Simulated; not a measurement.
# Sb2O2In2, r2SCAN: a self-consistent calculation at fixed positions

Program: an electronic-structure code (development build), plane waves with its own PAW datasets. The cell is a known structure type with other elements put in, then strained and with its atoms displaced. It was generated, and needn't be a real material.

## Input

Lengths are in Å, energies in eV and positions fractional. Keys for the starting density, mixing and convergence are left out.

```yaml
crystal:
  lattice:
    - [6.309702, -0.091253, -0.120252]
    - [0.206648, 4.884336, 3.245236]
    - [-1.032221, -0.843876, 3.309214]
  atoms:
    - { symbol: Sb, position: [0.74936, 0.489409, 0.577026] }
    - { symbol: Sb, position: [0.257333, 0.46974, 0.383949] }
    - { symbol: O, position: [0.134657, 0.288049, 0.942881] }
    - { symbol: O, position: [0.898918, 0.742236, 0.077368] }
    - { symbol: In, position: [0.625455, 0.206745, 0.251632] }
    - { symbol: In, position: [0.386314, 0.82434, 0.782743] }
kpoints:
  mp_grid: { grid: [3, 3, 6], shift: [0.0, 0.0, 0.0] }
magnetization:
  spin_polarized: false
scf:
  occupations: { method: fermi_dirac }
  lower_state_search: "off"
hamiltonian:
  pseudopotentials: { kind: paw }
  xc: r2scan
basis:
  ecutwfc: 500
```

## Result

- Free energy: -25352.0840 eV per cell, -4225.3473 eV per atom (its zero depends on the PAW datasets)
- Energy extrapolated to zero smearing: -25352.0438 eV per cell
- Valence electrons: 68
- k-points at the start of the run: 28
- Spin: not polarised

Electrons near each atom are the smooth valence density's integral over a sphere (radii in Å: Sb 1.40, O 0.95, In 1.40). The spheres may overlap, only waves up to 11 Å⁻¹ are summed, and the values aren't ionic charges.

| Atom | Electrons |
|---|---|
| Sb 1 | 13.24 |
| Sb 2 | 13.11 |
| O 3 | 5.58 |
| O 4 | 5.44 |
| In 5 | 11.74 |
| In 6 | 11.43 |

Long-wave Fourier components of the smooth valence density, as its integral over the cell times exp(-iG·r), in electrons:

| h k l | d, Å | Re | Im |
|---|---|---|---|
| 1 0 0 | 5.973 | -8.51 | -0.18 |
| 0 1 0 | 5.549 | -18.4 | -3.71 |
| 1 1 0 | 4.324 | -1.45 | 0.58 |
| 1 -1 0 | 3.848 | -8.68 | -1.44 |
| 1 0 -1 | 3.312 | 2.81 | -2.66 |
| 0 1 1 | 3.283 | 2.91 | 6.19 |
| 1 -1 -1 | 3.258 | 1.97 | 4.61 |
| 0 0 1 | 3.215 | -5.09 | -2.58 |
| 2 0 0 | 2.986 | -15.6 | 0.53 |
| 0 2 0 | 2.774 | -2.32 | 7.69 |
| 2 1 0 | 2.768 | -4.01 | 6.14 |
| 2 0 -1 | 2.657 | 23.1 | -1.17 |
| 1 2 0 | 2.636 | 10.2 | -1.50 |
| 1 1 1 | 2.604 | 17.8 | -0.13 |

This state isn't known to be the ground state.
